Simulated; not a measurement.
# Pd2Ge2Lu, PBEsol: a self-consistent calculation at fixed positions

Program: an electronic-structure code (development build), plane waves with its own PAW datasets. The cell is a known structure type with other elements put in, at an estimated volume. It was generated, and needn't be a real material.

## Input

Lengths are in Å, energies in eV and positions fractional. Keys for the starting density, mixing and convergence are left out.

```yaml
crystal:
  lattice:
    - [0.0, 4.222567, 0.0]
    - [4.222567, 0.0, 0.0]
    - [2.111284, 2.111284, -5.085875]
  atoms:
    - { symbol: Pd, position: [0.75, 0.25, 0.5] }
    - { symbol: Pd, position: [0.25, 0.75, 0.5] }
    - { symbol: Ge, position: [0.375, 0.375, 0.25] }
    - { symbol: Ge, position: [0.625, 0.625, 0.75] }
    - { symbol: Lu, position: [0.0, 0.0, 0.0] }
kpoints:
  mp_grid: { grid: [5, 5, 4], shift: [0.0, 0.0, 0.0] }
magnetization:
  spin_polarized: false
scf:
  occupations: { method: tetrahedron }
  lower_state_search: "off"
hamiltonian:
  pseudopotentials: { kind: paw }
  xc: pbesol
basis:
  ecutwfc: 420
```

## Result

- Free energy: -36935.4591 eV per cell, -7387.0918 eV per atom (its zero depends on the PAW datasets)
- Valence electrons: 89
- k-points at the start of the run: 33
- Spin: not polarised

Electrons near each atom are the smooth valence density's integral over a sphere (radii in Å: Pd 1.40, Ge 1.40, Lu 1.40). The spheres may overlap, only waves up to 11 Å⁻¹ are summed, and the values aren't ionic charges.

| Atom | Electrons |
|---|---|
| Pd 1 | 17.57 |
| Pd 2 | 17.57 |
| Ge 3 | 13.32 |
| Ge 4 | 13.32 |
| Lu 5 | 22.78 |

Long-wave Fourier components of the smooth valence density, as its integral over the cell times exp(-iG·r), in electrons:

| h k l | d, Å | Re | Im |
|---|---|---|---|
| 0 0 1 | 5.086 | -9.28 | 0.00 |
| 0 1 1 | 3.900 | 3.91 | 0.00 |
| 1 0 1 | 3.900 | 3.91 | 0.00 |
| 0 1 0 | 3.900 | 3.91 | 0.00 |
| 1 0 0 | 3.900 | 3.91 | 0.00 |
| 1 1 1 | 2.986 | 13.1 | 0.00 |
| 1 -1 0 | 2.986 | 13.1 | 0.00 |
| 0 1 2 | 2.644 | 28.4 | 0.00 |
| 0 1 -1 | 2.644 | 28.4 | 0.00 |
| 1 0 2 | 2.644 | 28.4 | 0.00 |
| 1 0 -1 | 2.644 | 28.4 | 0.00 |
| 1 1 2 | 2.575 | 35.8 | 0.00 |
| 1 -1 1 | 2.575 | 35.8 | 0.00 |
| 1 -1 -1 | 2.575 | 35.8 | 0.00 |

This state isn't known to be the ground state.
